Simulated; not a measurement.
# LiFO3AlLa, r2SCAN: a self-consistent calculation at fixed positions

Program: an electronic-structure code (development build), plane waves with its own PAW datasets. The cell is a stack of two films. It was generated, and needn't be a real material.

## Input

Lengths are in Å, energies in eV and positions fractional. Keys for the starting density, mixing and convergence are left out.

```yaml
crystal:
  lattice:
    - [3.380169, -0.004175, 0.015558]
    - [-0.004175, 3.395035, 0.027567]
    - [0.034896, 0.061832, 7.666285]
  atoms:
    - { symbol: Li, position: [0.975394, 0.526274, 0.087991] }
    - { symbol: F, position: [0.487013, 0.041598, 0.085829] }
    - { symbol: O, position: [0.845869, 0.942484, 0.436531] }
    - { symbol: O, position: [0.867088, 0.430995, 0.776755] }
    - { symbol: O, position: [0.385275, 0.479062, 0.422472] }
    - { symbol: Al, position: [0.895654, 0.416714, 0.438001] }
    - { symbol: La, position: [0.395722, 0.918858, 0.769402] }
kpoints:
  mp_grid: { grid: [5, 5, 3], shift: [0.5, 0.5, 0.0] }
magnetization:
  spin_polarized: false
scf:
  occupations: { method: fermi_dirac }
  lower_state_search: "off"
hamiltonian:
  pseudopotentials: { kind: paw }
  xc: r2scan
basis:
  ecutwfc: 500
```

## Result

- Free energy: -9532.7558 eV per cell, -1361.8223 eV per atom (its zero depends on the PAW datasets)
- Energy extrapolated to zero smearing: -9532.7331 eV per cell
- Valence electrons: 42
- k-points at the start of the run: 38
- Spin: not polarised

Electrons near each atom are the smooth valence density's integral over a sphere (radii in Å: Li 1.40, F 0.96, O 0.95, Al 1.40, La 1.40). The spheres may overlap, only waves up to 11 Å⁻¹ are summed, and the values aren't ionic charges.

| Atom | Electrons |
|---|---|
| Li 1 | 2.40 |
| F 2 | 6.69 |
| O 3 | 5.88 |
| O 4 | 5.76 |
| O 5 | 5.86 |
| Al 6 | 5.30 |
| La 7 | 8.35 |

Long-wave Fourier components of the smooth valence density, as its integral over the cell times exp(-iG·r), in electrons:

| h k l | d, Å | Re | Im |
|---|---|---|---|
| 0 0 1 | 7.665 | -2.62 | 4.01 |
| 0 0 2 | 3.833 | 0.61 | 4.75 |
| 0 1 0 | 3.395 | 2.87 | -0.17 |
| 1 0 0 | 3.380 | -4.97 | 1.63 |
| 0 1 1 | 3.123 | 2.84 | -3.60 |
| 1 0 1 | 3.103 | -3.72 | 1.29 |
| 0 1 -1 | 3.086 | 3.72 | -0.04 |
| 1 0 -1 | 3.082 | -2.04 | -3.14 |
| 0 1 2 | 2.562 | 1.59 | -3.85 |
| 0 0 3 | 2.555 | -5.56 | -21.2 |
| 1 0 2 | 2.547 | -2.78 | 2.30 |
| 1 0 -2 | 2.524 | -0.96 | -2.68 |
| 0 1 -2 | 2.521 | 3.91 | 4.34 |
| 1 -1 0 | 2.398 | -5.72 | 0.36 |

This state isn't known to be the ground state.
